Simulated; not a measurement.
# Os3Ga9Tb3, PBE: a self-consistent calculation at fixed positions

Program: an electronic-structure code (development build), plane waves with its own PAW datasets. The cell is a crystal's, with a point defect. It was generated, and needn't be a real material.

## Input

Lengths are in Å, energies in eV and positions fractional. Keys for the starting density, mixing and convergence are left out.

```yaml
crystal:
  lattice:
    - [6.409173, 0.030328, 0.085807]
    - [0.030328, 6.514344, -0.029142]
    - [0.085807, -0.029142, 6.62847]
  atoms:
    - { symbol: Os, position: [0.007472, 0.49902, 0.494461] }
    - { symbol: Os, position: [0.51063, 0.983132, 0.507668] }
    - { symbol: Ga, position: [0.490735, 0.490889, 0.000293] }
    - { symbol: Tb, position: [0.51411, 0.982104, 0.982513] }
    - { symbol: Tb, position: [0.99591, 0.500953, 0.000995] }
    - { symbol: Tb, position: [0.99031, 0.99591, 0.509071] }
    - { symbol: Ga, position: [0.004758, 0.0063, 0.006009] }
    - { symbol: Ga, position: [0.27351, 0.279639, 0.286049] }
    - { symbol: Ga, position: [0.716536, 0.288584, 0.306929] }
    - { symbol: Ga, position: [0.711572, 0.696537, 0.295208] }
    - { symbol: Ga, position: [0.298294, 0.715251, 0.291926] }
    - { symbol: Ga, position: [0.285011, 0.728813, 0.691495] }
    - { symbol: Ga, position: [0.690131, 0.70378, 0.699655] }
    - { symbol: Ga, position: [0.713468, 0.298838, 0.735698] }
    - { symbol: Os, position: [0.28739, 0.299251, 0.71294] }
kpoints:
  mp_grid: { grid: [3, 3, 3], shift: [0.0, 0.5, 0.0] }
magnetization:
  spin_polarized: false
scf:
  occupations: { method: fermi_dirac }
  lower_state_search: "off"
hamiltonian:
  pseudopotentials: { kind: paw }
  xc: pbe
basis:
  ecutwfc: 420
```

## Result

- Free energy: -98021.2997 eV per cell, -6534.7533 eV per atom (its zero depends on the PAW datasets)
- Energy extrapolated to zero smearing: -98020.1081 eV per cell
- Valence electrons: 222
- k-points at the start of the run: 14
- Spin: not polarised

Electrons near each atom are the smooth valence density's integral over a sphere (radii in Å: Os 1.40, Ga 1.40, Tb 1.40). The spheres may overlap, only waves up to 11 Å⁻¹ are summed, and the values aren't ionic charges.

| Atom | Electrons |
|---|---|
| Os 1 | 14.83 |
| Os 2 | 14.84 |
| Ga 3 | 12.20 |
| Tb 4 | 16.97 |
| Tb 5 | 16.99 |
| Tb 6 | 16.94 |
| Ga 7 | 11.80 |
| Ga 8 | 12.10 |
| Ga 9 | 12.10 |
| Ga 10 | 12.24 |
| Ga 11 | 12.20 |
| Ga 12 | 12.29 |
| Ga 13 | 12.32 |
| Ga 14 | 12.20 |
| Os 15 | 14.73 |

Long-wave Fourier components of the smooth valence density, as its integral over the cell times exp(-iG·r), in electrons:

| h k l | d, Å | Re | Im |
|---|---|---|---|
| 0 0 1 | 6.627 | -13.3 | 4.85 |
| 0 1 0 | 6.514 | -7.72 | 0.67 |
| 1 0 0 | 6.407 | -6.63 | -0.45 |
| 1 0 1 | 4.668 | -8.28 | -3.80 |
| 0 1 -1 | 4.667 | -11.0 | -6.05 |
| 0 1 1 | 4.624 | -8.04 | -1.86 |
| 1 1 0 | 4.590 | -13.5 | -4.57 |
| 1 0 -1 | 4.547 | -9.86 | 4.79 |
| 1 -1 0 | 4.546 | -11.4 | 6.09 |
| 1 1 1 | 3.796 | -0.97 | 0.60 |
| 1 -1 1 | 3.793 | 0.92 | -2.30 |
| 1 1 -1 | 3.751 | 1.52 | 1.02 |
| 1 -1 -1 | 3.706 | 0.85 | -0.51 |
| 0 0 2 | 3.313 | 10.8 | 2.29 |

This state isn't known to be the ground state.
